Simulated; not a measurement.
# V4O8Zr2, PBE +U: a self-consistent calculation at fixed positions

Program: an electronic-structure code (development build), plane waves with its own PAW datasets. The cell is a known structure type with other elements put in, at an estimated volume. It was generated, and needn't be a real material.

## Input

Lengths are in Å, energies in eV and positions fractional. Keys for the starting density, mixing and convergence are left out.

```yaml
crystal:
  lattice:
    - [0.0, 4.28747461, 4.28747461]
    - [4.28747461, 0.0, 4.28747461]
    - [4.28747461, 4.28747461, 0.0]
  atoms:
    - { symbol: V, position: [0.5, 0.5, 0.5], spin: 2.0 }
    - { symbol: V, position: [0.0, 0.5, 0.5], spin: -2.0 }
    - { symbol: V, position: [0.5, 0.5, 0.0], spin: 2.0 }
    - { symbol: V, position: [0.5, 0.0, 0.5], spin: -2.0 }
    - { symbol: O, position: [0.26147, 0.26147, 0.26147], spin: 0.0 }
    - { symbol: O, position: [0.28441, 0.73853, 0.73853], spin: 0.0 }
    - { symbol: O, position: [0.26147, 0.26147, 0.71559], spin: 0.0 }
    - { symbol: O, position: [0.73853, 0.28441, 0.73853], spin: 0.0 }
    - { symbol: O, position: [0.71559, 0.26147, 0.26147], spin: 0.0 }
    - { symbol: O, position: [0.73853, 0.73853, 0.73853], spin: 0.0 }
    - { symbol: O, position: [0.26147, 0.71559, 0.26147], spin: 0.0 }
    - { symbol: O, position: [0.73853, 0.73853, 0.28441], spin: 0.0 }
    - { symbol: Zr, position: [0.125, 0.125, 0.125], spin: 0.0 }
    - { symbol: Zr, position: [0.875, 0.875, 0.875], spin: 0.0 }
kpoints:
  mp_grid: { grid: [4, 4, 4], shift: [0.0, 0.0, 0.0] }
magnetization:
  spin_polarized: true
scf:
  occupations: { method: fermi_dirac }
hamiltonian:
  pseudopotentials: { kind: paw }
  xc: pbe
  hubbard:
    projectors: all-electron-ortho-atomic
    sites: [{ species: V, l: d, u: 7.24, j: 0.73 }]
basis:
  ecutwfc: 420
```

## Result

- Free energy: -24559.1929 eV per cell, -1754.2281 eV per atom (its zero depends on the PAW datasets)
- Energy extrapolated to zero smearing: -24559.1929 eV per cell
- Valence electrons: 124
- k-points at the start of the run: 18
- Spin: collinear
- Total spin moment of the cell: about 0.0 μB

Electrons near each atom are the smooth valence density's integral over a sphere (radii in Å: V 1.40, O 0.95, Zr 1.40). The spheres may overlap, only waves up to 11 Å⁻¹ are summed, and the values aren't ionic charges. The spin moments are the program's own, from other spheres that don't overlap.

| Atom | Electrons | Spin moment, μB |
|---|---|---|
| V 1 | 12.76 | 2.16 |
| V 2 | 12.76 | -2.16 |
| V 3 | 12.76 | 2.16 |
| V 4 | 12.76 | -2.16 |
| O 5 | 5.83 | -0.01 |
| O 6 | 5.83 | 0.01 |
| O 7 | 5.83 | -0.01 |
| O 8 | 5.83 | 0.01 |
| O 9 | 5.83 | 0.01 |
| O 10 | 5.83 | -0.01 |
| O 11 | 5.83 | 0.01 |
| O 12 | 5.83 | -0.01 |
| Zr 13 | 10.48 | 0.00 |
| Zr 14 | 10.48 | 0.00 |

Long-wave Fourier components of the smooth valence density, as its integral over the cell times exp(-iG·r), in electrons:

| h k l | d, Å | Re | Im |
|---|---|---|---|
| 0 0 1 | 4.951 | -13.9 | 0.00 |
| 0 1 0 | 4.951 | -13.9 | 0.00 |
| 1 0 0 | 4.951 | -13.9 | 0.00 |
| 1 1 1 | 4.951 | 13.9 | 0.00 |
| 0 1 -1 | 3.032 | 12.6 | 0.00 |
| 1 0 -1 | 3.032 | 12.6 | 0.00 |
| 1 1 2 | 3.032 | -12.6 | 0.00 |
| 1 -1 0 | 3.032 | 12.6 | 0.00 |
| 1 2 1 | 3.032 | -12.6 | 0.00 |
| 2 1 1 | 3.032 | -12.6 | 0.00 |
| 0 1 2 | 2.585 | -21.0 | 0.00 |
| 0 2 1 | 2.585 | -21.0 | 0.00 |
| 1 0 2 | 2.585 | -21.0 | 0.00 |
| 1 1 -1 | 2.585 | 21.0 | 0.00 |

This state isn't known to be the ground state.
